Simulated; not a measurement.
# Ba2PdO3, r2SCAN with spin-orbit coupling: a self-consistent calculation at fixed positions

Program: an electronic-structure code (development build), plane waves with its own PAW datasets. The cell matches entry 1000071 of the Crystallography Open Database, at 1.039 times its volume per atom.

## Input

Lengths are in Å, energies in eV and positions fractional. Keys for the starting density, mixing and convergence are left out.

```yaml
crystal:
  lattice:
    - [0.0, 0.0, 3.885785]
    - [0.0, -4.132737, 0.0]
    - [6.753682, 2.066368, -1.942893]
  atoms:
    - { symbol: Ba, position: [0.3539, 0.3539, 0.7078] }
    - { symbol: Ba, position: [0.6461, 0.6461, 0.2922] }
    - { symbol: Pd, position: [0.0, 0.0, 0.0], spin: 1, spin_axis: [0.92199, 0.28209, -0.26524] }
    - { symbol: O, position: [0.0, 0.5, 0.0] }
    - { symbol: O, position: [0.1519, 0.1519, 0.3038] }
    - { symbol: O, position: [0.8481, 0.8481, 0.6962] }
kpoints:
  mp_grid: { grid: [5, 5, 3], shift: [0.5, 0.5, 0.5] }
magnetization:
  noncollinear: true
  spin_orbit: true
scf:
  occupations: { method: cold, width: 0.0844 }
hamiltonian:
  pseudopotentials: { kind: paw_fr }
  xc: r2scan
basis:
  ecutwfc: 500
```

## Result

- Free energy: -20591.5607 eV per cell, -3431.9268 eV per atom (its zero depends on the PAW datasets)
- Energy extrapolated to zero smearing: -20591.5607 eV per cell
- Valence electrons: 56
- k-points at the start of the run: 38
- Spin: spinor wavefunctions, with every site's spin moment under 0.01 μB

Electrons near each atom are the smooth valence density's integral over a sphere (radii in Å: Ba 1.40, Pd 1.40, O 0.95). The spheres may overlap, only waves up to 11 Å⁻¹ are summed, and the values aren't ionic charges.

| Atom | Electrons |
|---|---|
| Ba 1 | 7.39 |
| Ba 2 | 7.39 |
| Pd 3 | 17.48 |
| O 4 | 5.68 |
| O 5 | 5.63 |
| O 6 | 5.63 |

Long-wave Fourier components of the smooth valence density, as its integral over the cell times exp(-iG·r), in electrons:

| h k l | d, Å | Re | Im |
|---|---|---|---|
| 0 0 1 | 6.754 | 14.2 | 0.00 |
| 0 1 0 | 3.952 | 8.33 | 0.00 |
| 0 1 -1 | 3.952 | 8.33 | 0.00 |
| 1 0 -1 | 3.734 | 18.4 | 0.00 |
| 1 0 0 | 3.734 | 18.4 | 0.00 |
| 0 0 2 | 3.377 | 2.47 | 0.00 |
| 0 1 1 | 3.045 | 4.82 | 0.00 |
| 0 1 -2 | 3.045 | 4.82 | 0.00 |
| 1 0 -2 | 2.942 | 13.2 | 0.00 |
| 1 0 1 | 2.942 | 13.2 | 0.00 |
| 1 1 -1 | 2.831 | 21.5 | 0.00 |
| 1 -1 0 | 2.831 | 21.5 | 0.00 |
| 1 -1 -1 | 2.611 | 2.00 | 0.00 |
| 1 1 -2 | 2.611 | 2.00 | 0.00 |

This state isn't known to be the ground state.
